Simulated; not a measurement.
# Cr4Si2F8, a composed functional: a self-consistent calculation at fixed positions

Program: an electronic-structure code (development build), plane waves with its own PAW datasets. The cell is a known structure type with other elements put in, then strained and with its atoms displaced. It was generated, and needn't be a real material.

## Input

Lengths are in Å, energies in eV and positions fractional. Keys for the starting density, mixing and convergence are left out.

```yaml
crystal:
  lattice:
    - [-2.932757, 0.014716, 5.007351]
    - [2.983255, 0.078886, 5.037385]
    - [3.020848, 6.016119, 0.069535]
  atoms:
    - { symbol: Cr, position: [0.466731, 0.491378, 0.229181] }
    - { symbol: Cr, position: [0.752367, 0.769766, 0.265026] }
    - { symbol: Cr, position: [0.501538, 0.518898, 0.742813] }
    - { symbol: Cr, position: [0.224283, 0.25241, 0.761083] }
    - { symbol: Si, position: [0.139777, 0.106721, 0.256142] }
    - { symbol: Si, position: [0.865463, 0.886171, 0.751859] }
    - { symbol: F, position: [0.350005, 0.112496, 0.112507] }
    - { symbol: F, position: [0.126018, 0.335883, 0.398451] }
    - { symbol: F, position: [0.238277, 0.792277, 0.394931] }
    - { symbol: F, position: [0.78431, 0.242828, 0.100454] }
    - { symbol: F, position: [0.694334, 0.868366, 0.911056] }
    - { symbol: F, position: [0.856395, 0.661633, 0.594673] }
    - { symbol: F, position: [0.737661, 0.234651, 0.589083] }
    - { symbol: F, position: [0.234414, 0.716248, 0.895492] }
kpoints:
  mp_grid: { grid: [4, 4, 3], shift: [0.0, 0.0, 0.0] }
magnetization:
  spin_polarized: false
scf:
  occupations: { method: cold, width: 0.1847 }
  lower_state_search: "off"
hamiltonian:
  pseudopotentials: { kind: paw }
  xc:
    exchange: { pbe: { weight: 1.0, kappa: 1.202, mu: 0.2625 } }
    correlation: lda
basis:
  ecutwfc: 420
```

## Result

- Free energy: -21573.6936 eV per cell, -1540.9781 eV per atom (its zero depends on the PAW datasets)
- Energy extrapolated to zero smearing: -21573.7215 eV per cell
- Valence electrons: 120
- k-points at the start of the run: 26
- Spin: not polarised

Electrons near each atom are the smooth valence density's integral over a sphere (radii in Å: Cr 1.40, Si 1.40, F 0.96). The spheres may overlap, only waves up to 11 Å⁻¹ are summed, and the values aren't ionic charges.

| Atom | Electrons |
|---|---|
| Cr 1 | 13.14 |
| Cr 2 | 13.35 |
| Cr 3 | 13.16 |
| Cr 4 | 13.16 |
| Si 5 | 6.08 |
| Si 6 | 5.57 |
| F 7 | 6.86 |
| F 8 | 6.79 |
| F 9 | 6.89 |
| F 10 | 6.81 |
| F 11 | 6.86 |
| F 12 | 6.81 |
| F 13 | 6.82 |
| F 14 | 6.85 |

Long-wave Fourier components of the smooth valence density, as its integral over the cell times exp(-iG·r), in electrons:

| h k l | d, Å | Re | Im |
|---|---|---|---|
| 0 0 1 | 5.982 | 0.23 | -1.27 |
| 1 1 0 | 5.022 | 0.00 | 2.41 |
| 0 1 1 | 4.754 | 15.4 | -5.09 |
| 1 0 -1 | 4.687 | -16.4 | -3.16 |
| 0 1 0 | 4.660 | -15.0 | 0.86 |
| 1 0 0 | 4.657 | -13.8 | -0.98 |
| 1 1 1 | 3.881 | -1.39 | 3.18 |
| 1 1 -1 | 3.812 | 4.05 | 1.47 |
| 0 1 2 | 3.189 | -1.94 | 2.08 |
| 1 0 -2 | 3.150 | -0.99 | -0.64 |
| 1 0 1 | 3.122 | -3.68 | -0.52 |
| 0 1 -1 | 3.105 | 1.47 | 2.77 |
| 0 0 2 | 2.991 | -25.8 | -0.09 |
| 1 -1 -1 | 2.957 | 1.73 | 1.72 |

This state isn't known to be the ground state.
